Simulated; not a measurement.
# Ir2O4, PBE +U: a self-consistent calculation at fixed positions

Program: an electronic-structure code (development build), plane waves with its own PAW datasets. The cell is a known structure type with other elements put in, at an estimated volume. It was generated, and needn't be a real material.

## Input

Lengths are in Å, energies in eV and positions fractional. Keys for the starting density, mixing and convergence are left out.

```yaml
crystal:
  lattice:
    - [4.72095874, 0.0, 0.0]
    - [0.0, 4.72095874, 0.0]
    - [0.0, 0.0, 3.10333014]
  atoms:
    - { symbol: Ir, position: [0.0, 0.0, 0.0], spin: 1.0 }
    - { symbol: Ir, position: [0.5, 0.5, 0.5], spin: 1.0 }
    - { symbol: O, position: [0.304, 0.304, 0.0] }
    - { symbol: O, position: [0.696, 0.696, 0.0] }
    - { symbol: O, position: [0.804, 0.196, 0.5] }
    - { symbol: O, position: [0.196, 0.804, 0.5] }
kpoints:
  mp_grid: { grid: [4, 4, 6], shift: [0.0, 0.0, 0.5] }
magnetization:
  spin_polarized: true
scf:
  occupations: { method: fermi_dirac, width: 0.035 }
hamiltonian:
  pseudopotentials: { kind: paw }
  xc: pbe
  hubbard:
    sites: [{ species: Ir, l: d, u_eff: 1.12 }]
    projectors: all-electron-ortho-atomic
basis:
  ecutwfc: 420
```

## Result

- Free energy: -26133.2490 eV per cell, -4355.5415 eV per atom (its zero depends on the PAW datasets)
- Energy extrapolated to zero smearing: -26133.2395 eV per cell
- Valence electrons: 58
- k-points at the start of the run: 18
- Spin: collinear, with every site's spin moment under 0.01 μB

Electrons near each atom are the smooth valence density's integral over a sphere (radii in Å: Ir 1.40, O 0.95). The spheres may overlap, only waves up to 11 Å⁻¹ are summed, and the values aren't ionic charges.

| Atom | Electrons |
|---|---|
| Ir 1 | 16.26 |
| Ir 2 | 16.26 |
| O 3 | 5.69 |
| O 4 | 5.69 |
| O 5 | 5.69 |
| O 6 | 5.69 |

Long-wave Fourier components of the smooth valence density, as its integral over the cell times exp(-iG·r), in electrons:

| h k l | d, Å | Re | Im |
|---|---|---|---|
| 1 1 0 | 3.338 | 23.4 | 0.00 |
| 1 -1 0 | 3.338 | 23.4 | 0.00 |
| 0 1 1 | 2.593 | 11.5 | 0.00 |
| 0 1 -1 | 2.593 | 11.5 | 0.00 |
| 1 0 1 | 2.593 | 11.5 | 0.00 |
| 1 0 -1 | 2.593 | 11.5 | 0.00 |
| 0 2 0 | 2.361 | 3.72 | 0.00 |
| 2 0 0 | 2.361 | 3.72 | 0.00 |
| 1 1 1 | 2.273 | -12.3 | 0.00 |
| 1 1 -1 | 2.273 | -12.3 | 0.00 |
| 1 -1 1 | 2.273 | 12.3 | 0.00 |
| 1 -1 -1 | 2.273 | 12.3 | 0.00 |
| 1 2 0 | 2.111 | 7.61 | 0.00 |
| 1 -2 0 | 2.111 | -7.61 | 0.00 |

This state isn't known to be the ground state.
